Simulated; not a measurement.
# B6, BLYP: a self-consistent calculation at fixed positions

Program: an electronic-structure code (development build), plane waves with its own PAW datasets. The system is an isolated atom, molecule or cluster in a periodic box.

## Input

Lengths are in Å, energies in eV and positions fractional. Keys for the starting density, mixing and convergence are left out.

```yaml
crystal:
  lattice:
    - [14.011027, 0.0, 0.0]
    - [0.0, 14.197712, 0.0]
    - [0.0, 0.0, 15.179465]
  atoms:
    - { symbol: B, position: [0.514672393, 0.519073616, 0.46716993] }
    - { symbol: B, position: [0.515088257, 0.41024451, 0.482855624] }
    - { symbol: B, position: [0.468994161, 0.58975549, 0.534417383] }
    - { symbol: B, position: [0.415710654, 0.548625033, 0.616288629] }
    - { symbol: B, position: [0.584289346, 0.587365734, 0.53233545] }
    - { symbol: B, position: [0.574379012, 0.562522883, 0.383711371] }
kpoints:
  mp_grid: { grid: [1, 1, 1], shift: [0.0, 0.0, 0.0] }
magnetization:
  spin_polarized: false
scf:
  occupations: { method: fermi_dirac }
  lower_state_search: "off"
hamiltonian:
  pseudopotentials: { kind: paw }
  xc: blyp
basis:
  ecutwfc: 420
```

## Result

- Free energy: -922.0761 eV per cell, -153.6793 eV per atom (its zero depends on the PAW datasets)
- Energy extrapolated to zero smearing: -921.9409 eV per cell
- Valence electrons: 18
- k-points at the start of the run: 1
- Spin: not polarised

Electrons near each atom are the smooth valence density's integral over a sphere (radii in Å: B 1.15). The spheres may overlap, only waves up to 11 Å⁻¹ are summed, and the values aren't ionic charges.

| Atom | Electrons |
|---|---|
| B 1 | 3.73 |
| B 2 | 2.36 |
| B 3 | 3.40 |
| B 4 | 2.38 |
| B 5 | 2.68 |
| B 6 | 2.32 |

Long-wave Fourier components of the smooth valence density, as its integral over the cell times exp(-iG·r), in electrons:

| h k l | d, Å | Re | Im |
|---|---|---|---|
| 0 0 1 | 15.180 | -15.6 | 0.30 |
| 0 1 0 | 14.198 | -15.6 | 3.84 |
| 1 0 0 | 14.011 | -16.1 | 1.28 |
| 0 1 1 | 10.369 | 13.0 | -3.35 |
| 0 1 -1 | 10.369 | 14.0 | -2.92 |
| 1 0 1 | 10.296 | 15.8 | -1.40 |
| 1 0 -1 | 10.296 | 12.3 | -1.08 |
| 1 1 0 | 9.973 | 13.4 | -4.23 |
| 1 -1 0 | 9.973 | 14.4 | 2.22 |
| 1 1 1 | 8.335 | -12.9 | 4.22 |
| 1 1 -1 | 8.335 | -10.6 | 3.04 |
| 1 -1 1 | 8.335 | -14.5 | -2.06 |
| 1 -1 -1 | 8.335 | -10.5 | -1.23 |
| 0 0 2 | 7.590 | 10.2 | -0.55 |

This state isn't known to be the ground state.
